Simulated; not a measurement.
# La6Sb2O6, PBE: a self-consistent calculation at fixed positions

Program: an electronic-structure code (development build), plane waves with its own PAW datasets. The cell is disordered. It was generated, and needn't be a real material.

## Input

Lengths are in Å, energies in eV and positions fractional. Keys for the starting density, mixing and convergence are left out.

```yaml
crystal:
  lattice:
    - [6.57364, 0.5207, -1.455517]
    - [1.052423, 7.137461, 0.035383]
    - [-0.262124, -0.463377, 7.340159]
  atoms:
    - { symbol: La, position: [0.422514, 0.021148, 0.743871] }
    - { symbol: La, position: [0.961369, 0.851887, 0.751603] }
    - { symbol: La, position: [0.956078, 0.320595, 0.922235] }
    - { symbol: La, position: [0.529298, 0.388197, 0.508158] }
    - { symbol: La, position: [0.451504, 0.666298, 0.072711] }
    - { symbol: La, position: [0.006136, 0.804939, 0.268203] }
    - { symbol: Sb, position: [0.891303, 0.413378, 0.319111] }
    - { symbol: Sb, position: [0.598167, 0.221375, 0.120357] }
    - { symbol: O, position: [0.295181, 0.702597, 0.614862] }
    - { symbol: O, position: [0.47133, 0.788367, 0.431878] }
    - { symbol: O, position: [0.182056, 0.508711, 0.665614] }
    - { symbol: O, position: [0.373385, 0.099848, 0.248452] }
    - { symbol: O, position: [0.888729, 0.517367, 0.61061] }
    - { symbol: O, position: [0.082452, 0.289872, 0.60113] }
kpoints:
  mp_grid: { grid: [3, 3, 3], shift: [0.5, 0.5, 0.0] }
magnetization:
  spin_polarized: false
scf:
  occupations: { method: fermi_dirac }
  lower_state_search: "off"
hamiltonian:
  pseudopotentials: { kind: paw }
  xc: pbe
basis:
  ecutwfc: 420
```

## Result

- Free energy: -53868.0776 eV per cell, -3847.7198 eV per atom (its zero depends on the PAW datasets)
- Energy extrapolated to zero smearing: -53867.8657 eV per cell
- Valence electrons: 132
- k-points at the start of the run: 14
- Spin: not polarised

Electrons near each atom are the smooth valence density's integral over a sphere (radii in Å: La 1.40, Sb 1.40, O 0.95). The spheres may overlap, only waves up to 11 Å⁻¹ are summed, and the values aren't ionic charges.

| Atom | Electrons |
|---|---|
| La 1 | 8.21 |
| La 2 | 8.21 |
| La 3 | 8.20 |
| La 4 | 8.17 |
| La 5 | 8.21 |
| La 6 | 8.15 |
| Sb 7 | 13.24 |
| Sb 8 | 13.22 |
| O 9 | 5.46 |
| O 10 | 5.40 |
| O 11 | 5.41 |
| O 12 | 5.38 |
| O 13 | 5.55 |
| O 14 | 5.50 |

Long-wave Fourier components of the smooth valence density, as its integral over the cell times exp(-iG·r), in electrons:

| h k l | d, Å | Re | Im |
|---|---|---|---|
| 0 0 1 | 7.117 | -11.5 | -4.20 |
| 0 1 0 | 7.042 | -15.4 | -8.79 |
| 1 0 0 | 6.387 | 0.68 | 0.09 |
| 1 0 -1 | 5.474 | -20.6 | -2.98 |
| 1 1 0 | 5.315 | -0.06 | -6.30 |
| 0 1 -1 | 5.025 | 20.7 | -9.37 |
| 0 1 1 | 4.987 | 5.05 | -5.42 |
| 1 1 -1 | 4.770 | 9.31 | 12.4 |
| 1 -1 0 | 4.305 | -28.3 | -9.06 |
| 1 0 1 | 4.259 | 6.51 | 17.0 |
| 1 -1 -1 | 3.980 | 14.3 | -6.61 |
| 1 1 1 | 3.883 | 3.27 | 2.11 |
| 0 0 2 | 3.558 | -11.2 | -16.8 |
| 0 2 0 | 3.521 | -11.6 | 12.0 |

This state isn't known to be the ground state.
